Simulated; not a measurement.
# O2Cl2Ti2, r2SCAN +U: a self-consistent calculation at fixed positions

Program: an electronic-structure code (development build), plane waves with its own PAW datasets. The cell is strained, with displaced atoms. It was generated, and needn't be a real material.

## Input

Lengths are in Å, energies in eV and positions fractional. Keys for the starting density, mixing and convergence are left out.

```yaml
crystal:
  lattice:
    - [3.810202, 0.074163, -0.020239]
    - [0.065838, 3.38249, -0.159511]
    - [-0.043006, -0.381811, 7.866394]
  atoms:
    - { symbol: O, position: [0.789528, 0.740652, 0.947434] }
    - { symbol: O, position: [0.234652, 0.251391, 0.054168] }
    - { symbol: Cl, position: [0.247146, 0.22439, 0.659422] }
    - { symbol: Cl, position: [0.752928, 0.736107, 0.32863] }
    - { symbol: Ti, position: [0.262436, 0.769002, 0.878678] }
    - { symbol: Ti, position: [0.726838, 0.25485, 0.116035] }
kpoints:
  mp_grid: { grid: [5, 5, 3], shift: [0.5, 0.0, 0.0] }
magnetization:
  spin_polarized: true
scf:
  occupations: { method: fermi_dirac, width: 0.0363 }
hamiltonian:
  pseudopotentials: { kind: paw }
  xc: r2scan
  hubbard:
    projectors: all-electron-ortho-atomic
    sites: [{ species: Ti, l: d, u: 4.74, j: 0.76 }]
basis:
  ecutwfc: 500
```

## Result

- Free energy: -8318.4701 eV per cell, -1386.4117 eV per atom (its zero depends on the PAW datasets)
- Energy extrapolated to zero smearing: -8318.4701 eV per cell
- Valence electrons: 50
- k-points at the start of the run: 38
- Spin: collinear
- Total spin moment of the cell: about 2.0 μB

Electrons near each atom are the smooth valence density's integral over a sphere (radii in Å: O 0.95, Cl 1.28, Ti 1.40). The spheres may overlap, only waves up to 11 Å⁻¹ are summed, and the values aren't ionic charges. The spin moments are the program's own, from other spheres that don't overlap.

| Atom | Electrons | Spin moment, μB |
|---|---|---|
| O 1 | 5.85 | -0.01 |
| O 2 | 5.86 | -0.01 |
| Cl 3 | 6.32 | 0.01 |
| Cl 4 | 6.36 | 0.01 |
| Ti 5 | 11.24 | 0.68 |
| Ti 6 | 11.34 | 0.68 |

Long-wave Fourier components of the smooth valence density, as its integral over the cell times exp(-iG·r), in electrons:

| h k l | d, Å | Re | Im |
|---|---|---|---|
| 0 0 1 | 7.840 | 20.3 | -0.04 |
| 0 0 2 | 3.920 | 4.83 | -0.40 |
| 1 0 0 | 3.808 | 0.05 | -0.19 |
| 1 0 -1 | 3.436 | -14.5 | -0.29 |
| 1 0 1 | 3.414 | 14.8 | 0.89 |
| 0 1 0 | 3.369 | 0.62 | -0.04 |
| 0 1 -1 | 3.208 | 6.60 | -1.52 |
| 0 1 1 | 2.994 | -6.48 | 1.45 |
| 1 0 -2 | 2.742 | -1.86 | -0.84 |
| 1 0 2 | 2.720 | 3.76 | 0.85 |
| 0 1 -2 | 2.684 | 23.1 | -0.99 |
| 0 0 3 | 2.613 | 2.17 | 0.18 |
| 1 1 0 | 2.572 | -0.94 | -0.79 |
| 1 1 -1 | 2.503 | 2.93 | 0.08 |

This state isn't known to be the ground state.
